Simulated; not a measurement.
# Li3Zn, PBE: a self-consistent calculation at fixed positions

Program: an electronic-structure code (development build), plane waves with its own PAW datasets. The cell is a known structure type with other elements put in, at an estimated volume. It was generated, and needn't be a real material.

## Input

Lengths are in Å, energies in eV and positions fractional. Keys for the starting density, mixing and convergence are left out.

```yaml
crystal:
  lattice:
    - [3.724181, 0.0, 0.0]
    - [0.0, 3.724181, 0.0]
    - [0.0, 0.0, 3.724181]
  atoms:
    - { symbol: Li, position: [0.0, 0.5, 0.5] }
    - { symbol: Li, position: [0.5, 0.0, 0.5] }
    - { symbol: Li, position: [0.5, 0.5, 0.0] }
    - { symbol: Zn, position: [0.0, 0.0, 0.0] }
kpoints:
  mp_grid: { grid: [5, 5, 5], shift: [0.0, 0.0, 0.0] }
magnetization:
  spin_polarized: false
scf:
  occupations: { method: fermi_dirac }
  lower_state_search: "off"
hamiltonian:
  pseudopotentials: { kind: paw }
  xc: pbe
basis:
  ecutwfc: 420
```

## Result

- Free energy: -3933.1233 eV per cell, -983.2808 eV per atom (its zero depends on the PAW datasets)
- Energy extrapolated to zero smearing: -3933.1014 eV per cell
- Valence electrons: 21
- k-points at the start of the run: 10
- Spin: not polarised

Electrons near each atom are the smooth valence density's integral over a sphere (radii in Å: Li 1.40, Zn 1.40). The spheres may overlap, only waves up to 11 Å⁻¹ are summed, and the values aren't ionic charges.

| Atom | Electrons |
|---|---|
| Li 1 | 2.93 |
| Li 2 | 2.93 |
| Li 3 | 2.93 |
| Zn 4 | 11.28 |

Long-wave Fourier components of the smooth valence density, as its integral over the cell times exp(-iG·r), in electrons:

| h k l | d, Å | Re | Im |
|---|---|---|---|
| 0 0 1 | 3.724 | 7.27 | 0.00 |
| 0 1 0 | 3.724 | 7.27 | 0.00 |
| 1 0 0 | 3.724 | 7.27 | 0.00 |
| 0 1 1 | 2.633 | 6.02 | 0.00 |
| 0 1 -1 | 2.633 | 6.02 | 0.00 |
| 1 0 1 | 2.633 | 6.02 | 0.00 |
| 1 0 -1 | 2.633 | 6.02 | 0.00 |
| 1 1 0 | 2.633 | 6.02 | 0.00 |
| 1 -1 0 | 2.633 | 6.02 | 0.00 |
| 1 1 1 | 2.150 | 11.3 | 0.00 |
| 1 1 -1 | 2.150 | 11.3 | 0.00 |
| 1 -1 1 | 2.150 | 11.3 | 0.00 |
| 1 -1 -1 | 2.150 | 11.3 | 0.00 |
| 0 0 2 | 1.862 | 10.3 | 0.00 |

This state isn't known to be the ground state.
